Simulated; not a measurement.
# TaGa3, a composed functional: a self-consistent calculation at fixed positions

Program: an electronic-structure code (development build), plane waves with its own PAW datasets. The cell is strained, with displaced atoms. It was generated, and needn't be a real material.

## Input

Lengths are in Å, energies in eV and positions fractional. Keys for the starting density, mixing and convergence are left out.

```yaml
crystal:
  lattice:
    - [0.019342, 3.730396, 0.022272]
    - [3.709544, 0.019342, 0.019863]
    - [1.84145, 1.849088, -4.283653]
  atoms:
    - { symbol: Ta, position: [0.059773, 0.022012, 0.985215] }
    - { symbol: Ga, position: [0.551153, 0.510671, 0.001249] }
    - { symbol: Ga, position: [0.386555, 0.777138, 0.496227] }
    - { symbol: Ga, position: [0.789832, 0.27764, 0.45454] }
kpoints:
  mp_grid: { grid: [5, 5, 4], shift: [0.0, 0.5, 0.5] }
magnetization:
  spin_polarized: false
scf:
  occupations: { method: methfessel_paxton, width: 0.1111 }
  lower_state_search: "off"
hamiltonian:
  pseudopotentials: { kind: paw }
  xc: { exchange: { slater: 0.9, rpbe: 0.1 }, correlation: lyp }
basis:
  ecutwfc: 420
```

## Result

- Free energy: -20673.3200 eV per cell, -5168.3300 eV per atom (its zero depends on the PAW datasets)
- Energy extrapolated to zero smearing: -20673.3200 eV per cell
- Valence electrons: 52
- k-points at the start of the run: 50
- Spin: not polarised

Electrons near each atom are the smooth valence density's integral over a sphere (radii in Å: Ta 1.40, Ga 1.40). The spheres may overlap, only waves up to 11 Å⁻¹ are summed, and the values aren't ionic charges.

| Atom | Electrons |
|---|---|
| Ta 1 | 11.40 |
| Ga 2 | 12.51 |
| Ga 3 | 12.48 |
| Ga 4 | 12.50 |

Long-wave Fourier components of the smooth valence density, as its integral over the cell times exp(-iG·r), in electrons:

| h k l | d, Å | Re | Im |
|---|---|---|---|
| 0 0 1 | 4.304 | -1.16 | -2.50 |
| 1 0 0 | 3.438 | -7.09 | 3.37 |
| 0 1 0 | 3.420 | -2.18 | -0.39 |
| 1 0 1 | 3.408 | 5.65 | -2.17 |
| 0 1 1 | 3.393 | -4.62 | 0.42 |
| 1 1 1 | 2.644 | 0.01 | 2.75 |
| 1 -1 0 | 2.617 | -1.40 | 2.57 |
| 1 0 -1 | 2.288 | -1.40 | -1.33 |
| 0 1 -1 | 2.281 | -1.50 | -1.18 |
| 1 1 0 | 2.269 | 21.7 | -14.6 |
| 1 0 2 | 2.261 | -11.0 | 3.68 |
| 0 1 2 | 2.258 | 0.55 | 1.35 |
| 1 1 2 | 2.237 | 22.5 | -9.47 |
| 1 -1 -1 | 2.237 | 24.0 | -10.8 |

This state isn't known to be the ground state.
